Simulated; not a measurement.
# AgClPbMnRh2, r2SCAN: a self-consistent calculation at fixed positions

Program: an electronic-structure code (development build), plane waves with its own PAW datasets. The cell is a stack of two films. It was generated, and needn't be a real material.

## Input

Lengths are in Å, energies in eV and positions fractional. Keys for the starting density, mixing and convergence are left out.

```yaml
crystal:
  lattice:
    - [4.205668, 0.05416, 0.162905]
    - [-0.076594, -5.707574, 0.063491]
    - [0.183071, -0.050453, 4.772192]
  atoms:
    - { symbol: Ag, position: [0.034918, 0.847221, 0.165876] }
    - { symbol: Cl, position: [0.02134, 0.356455, 0.166501] }
    - { symbol: Pb, position: [0.14113, 0.408672, 0.668218] }
    - { symbol: Mn, position: [0.161068, 0.909201, 0.651376] }
    - { symbol: Rh, position: [0.66811, 0.154161, 0.65689] }
    - { symbol: Rh, position: [0.644022, 0.632768, 0.648759] }
kpoints:
  mp_grid: { grid: [4, 3, 4], shift: [0.0, 0.0, 0.5] }
magnetization:
  spin_polarized: false
scf:
  occupations: { method: fermi_dirac }
  lower_state_search: "off"
hamiltonian:
  pseudopotentials: { kind: paw }
  xc: r2scan
basis:
  ecutwfc: 500
```

## Result

- Free energy: -37336.2215 eV per cell, -6222.7036 eV per atom (its zero depends on the PAW datasets)
- Energy extrapolated to zero smearing: -37336.0564 eV per cell
- Valence electrons: 89
- k-points at the start of the run: 24
- Spin: not polarised

Electrons near each atom are the smooth valence density's integral over a sphere (radii in Å: Ag 1.40, Cl 1.28, Pb 1.40, Mn 1.40, Rh 1.40). The spheres may overlap, only waves up to 11 Å⁻¹ are summed, and the values aren't ionic charges.

| Atom | Electrons |
|---|---|
| Ag 1 | 18.04 |
| Cl 2 | 6.37 |
| Pb 3 | 12.63 |
| Mn 4 | 14.60 |
| Rh 5 | 16.35 |
| Rh 6 | 16.43 |

Long-wave Fourier components of the smooth valence density, as its integral over the cell times exp(-iG·r), in electrons:

| h k l | d, Å | Re | Im |
|---|---|---|---|
| 0 1 0 | 5.705 | 6.13 | 9.02 |
| 0 0 1 | 4.761 | -17.9 | 24.1 |
| 1 0 0 | 4.195 | 17.5 | 0.15 |
| 0 1 1 | 3.698 | 9.34 | -1.12 |
| 0 1 -1 | 3.614 | -5.45 | 7.25 |
| 1 -1 0 | 3.425 | 2.18 | -11.8 |
| 1 1 0 | 3.336 | 12.4 | 3.20 |
| 1 0 1 | 3.276 | 4.39 | -20.0 |
| 1 0 -1 | 3.033 | 14.6 | 11.0 |
| 0 2 0 | 2.853 | -2.49 | 10.4 |
| 1 -1 1 | 2.848 | -3.90 | -5.57 |
| 1 1 1 | 2.834 | 7.08 | 3.53 |
| 1 -1 -1 | 2.717 | 6.60 | 1.67 |
| 1 1 -1 | 2.640 | -7.08 | 6.68 |

This state isn't known to be the ground state.
